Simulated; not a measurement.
# P2Li2Be2, a composed functional: a self-consistent calculation at fixed positions

Program: an electronic-structure code (development build), plane waves with its own PAW datasets. The cell is a known structure type with other elements put in, at an estimated volume. It was generated, and needn't be a real material.

## Input

Lengths are in Å, energies in eV and positions fractional. Keys for the starting density, mixing and convergence are left out.

```yaml
crystal:
  lattice:
    - [3.693905, 0.0, 0.0]
    - [0.0, 3.693905, 0.0]
    - [0.0, 0.0, 6.127607]
  atoms:
    - { symbol: P, position: [0.0, 0.5, 0.7783] }
    - { symbol: P, position: [0.5, 0.0, 0.2217] }
    - { symbol: Li, position: [0.0, 0.5, 0.353] }
    - { symbol: Li, position: [0.5, 0.0, 0.647] }
    - { symbol: Be, position: [0.0, 0.0, 0.0] }
    - { symbol: Be, position: [0.5, 0.5, 0.0] }
kpoints:
  mp_grid: { grid: [5, 5, 3], shift: [0.0, 0.0, 0.5] }
magnetization:
  spin_polarized: false
scf:
  occupations: { method: methfessel_paxton, width: 0.2511 }
  lower_state_search: "off"
hamiltonian:
  pseudopotentials: { kind: paw }
  xc: { exchange: r2scan, correlation: pbesol }
basis:
  ecutwfc: 500
```

## Result

- Free energy: -2126.3637 eV per cell, -354.3940 eV per atom (its zero depends on the PAW datasets)
- Energy extrapolated to zero smearing: -2126.3637 eV per cell
- Valence electrons: 20
- k-points at the start of the run: 12
- Spin: not polarised

Electrons near each atom are the smooth valence density's integral over a sphere (radii in Å: P 1.39, Li 1.40, Be 1.31). The spheres may overlap, only waves up to 11 Å⁻¹ are summed, and the values aren't ionic charges.

| Atom | Electrons |
|---|---|
| P 1 | 4.74 |
| P 2 | 4.74 |
| Li 3 | 2.65 |
| Li 4 | 2.65 |
| Be 5 | 1.99 |
| Be 6 | 1.99 |

Long-wave Fourier components of the smooth valence density, as its integral over the cell times exp(-iG·r), in electrons:

| h k l | d, Å | Re | Im |
|---|---|---|---|
| 0 0 1 | 6.128 | 1.29 | 0.00 |
| 0 1 1 | 3.163 | 0.00 | -1.13 |
| 0 1 -1 | 3.163 | 0.00 | 1.13 |
| 1 0 1 | 3.163 | 0.00 | 1.13 |
| 1 0 -1 | 3.163 | 0.00 | -1.13 |
| 0 0 2 | 3.064 | -3.52 | 0.00 |
| 1 1 0 | 2.612 | -5.29 | 0.00 |
| 1 -1 0 | 2.612 | -5.29 | 0.00 |
| 1 1 1 | 2.403 | 2.11 | 0.00 |
| 1 1 -1 | 2.403 | 2.11 | 0.00 |
| 1 -1 1 | 2.403 | 2.11 | 0.00 |
| 1 -1 -1 | 2.403 | 2.11 | 0.00 |
| 0 1 2 | 2.358 | 0.00 | -3.78 |
| 0 1 -2 | 2.358 | 0.00 | 3.78 |

This state isn't known to be the ground state.
